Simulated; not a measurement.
# C2Cl2O4Pb2, PBE +U: a self-consistent calculation at fixed positions

Program: an electronic-structure code (development build), plane waves with its own PAW datasets. The cell is strained, with displaced atoms. It was generated, and needn't be a real material.

## Input

Lengths are in Å, energies in eV and positions fractional. Keys for the starting density, mixing and convergence are left out.

```yaml
crystal:
  lattice:
    - [2.960262, 2.959712, 0.015324]
    - [2.838634, -2.836641, 0.037336]
    - [0.755388, 0.052969, -9.407374]
  atoms:
    - { symbol: C, position: [0.642253, 0.361114, 0.510782] }
    - { symbol: C, position: [0.388413, 0.6331, 0.506032] }
    - { symbol: Cl, position: [0.275402, 0.304689, 0.877204] }
    - { symbol: Cl, position: [0.694401, 0.725292, 0.137884] }
    - { symbol: O, position: [0.7974, 0.314522, 0.61463] }
    - { symbol: O, position: [0.660281, 0.254911, 0.395697] }
    - { symbol: O, position: [0.228339, 0.666111, 0.396771] }
    - { symbol: O, position: [0.341531, 0.796504, 0.615573] }
    - { symbol: Pb, position: [0.796257, 0.790845, 0.769519] }
    - { symbol: Pb, position: [0.231284, 0.232701, 0.23028] }
kpoints:
  mp_grid: { grid: [4, 5, 2], shift: [0.5, 0.5, 0.0] }
magnetization:
  spin_polarized: false
scf:
  occupations: { method: fermi_dirac }
  lower_state_search: "off"
hamiltonian:
  pseudopotentials: { kind: paw }
  xc: pbe
  hubbard:
    projectors: all-electron-ortho-atomic
    sites: [{ species: C, l: p, u_eff: 7.21 }]
basis:
  ecutwfc: 420
```

## Result

- Free energy: -28733.8940 eV per cell, -2873.3894 eV per atom (its zero depends on the PAW datasets)
- Energy extrapolated to zero smearing: -28733.8940 eV per cell
- Valence electrons: 74
- k-points at the start of the run: 20
- Spin: not polarised

Electrons near each atom are the smooth valence density's integral over a sphere (radii in Å: C 1.06, Cl 1.28, O 0.95, Pb 1.40). The spheres may overlap, only waves up to 11 Å⁻¹ are summed, and the values aren't ionic charges.

| Atom | Electrons |
|---|---|
| C 1 | 6.19 |
| C 2 | 5.63 |
| Cl 3 | 6.21 |
| Cl 4 | 6.21 |
| O 5 | 6.06 |
| O 6 | 6.12 |
| O 7 | 5.97 |
| O 8 | 5.99 |
| Pb 9 | 11.79 |
| Pb 10 | 11.80 |

Eigenvalues of the Hubbard occupation matrices (for one spin):

- C 1 2p: 0.39 0.43 0.50
- C 2 2p: 0.37 0.41 0.50

Long-wave Fourier components of the smooth valence density, as its integral over the cell times exp(-iG·r), in electrons:

| h k l | d, Å | Re | Im |
|---|---|---|---|
| 0 0 1 | 9.414 | -13.3 | 0.61 |
| 0 0 2 | 4.707 | -10.8 | -0.84 |
| 1 0 0 | 4.179 | -5.80 | -0.37 |
| 0 1 0 | 4.009 | -5.77 | -0.59 |
| 1 0 1 | 3.903 | -7.00 | 1.71 |
| 0 1 1 | 3.748 | -6.81 | 2.09 |
| 1 0 -1 | 3.742 | 16.8 | -3.07 |
| 0 1 -1 | 3.632 | 16.0 | -1.55 |
| 1 0 2 | 3.217 | -1.75 | 0.47 |
| 0 0 3 | 3.138 | -6.98 | 0.56 |
| 0 1 2 | 3.120 | -2.19 | -2.68 |
| 1 0 -2 | 3.040 | -10.8 | -0.91 |
| 0 1 -2 | 2.989 | -9.83 | 1.26 |
| 1 -1 0 | 2.896 | 4.72 | 1.08 |

This state isn't known to be the ground state.
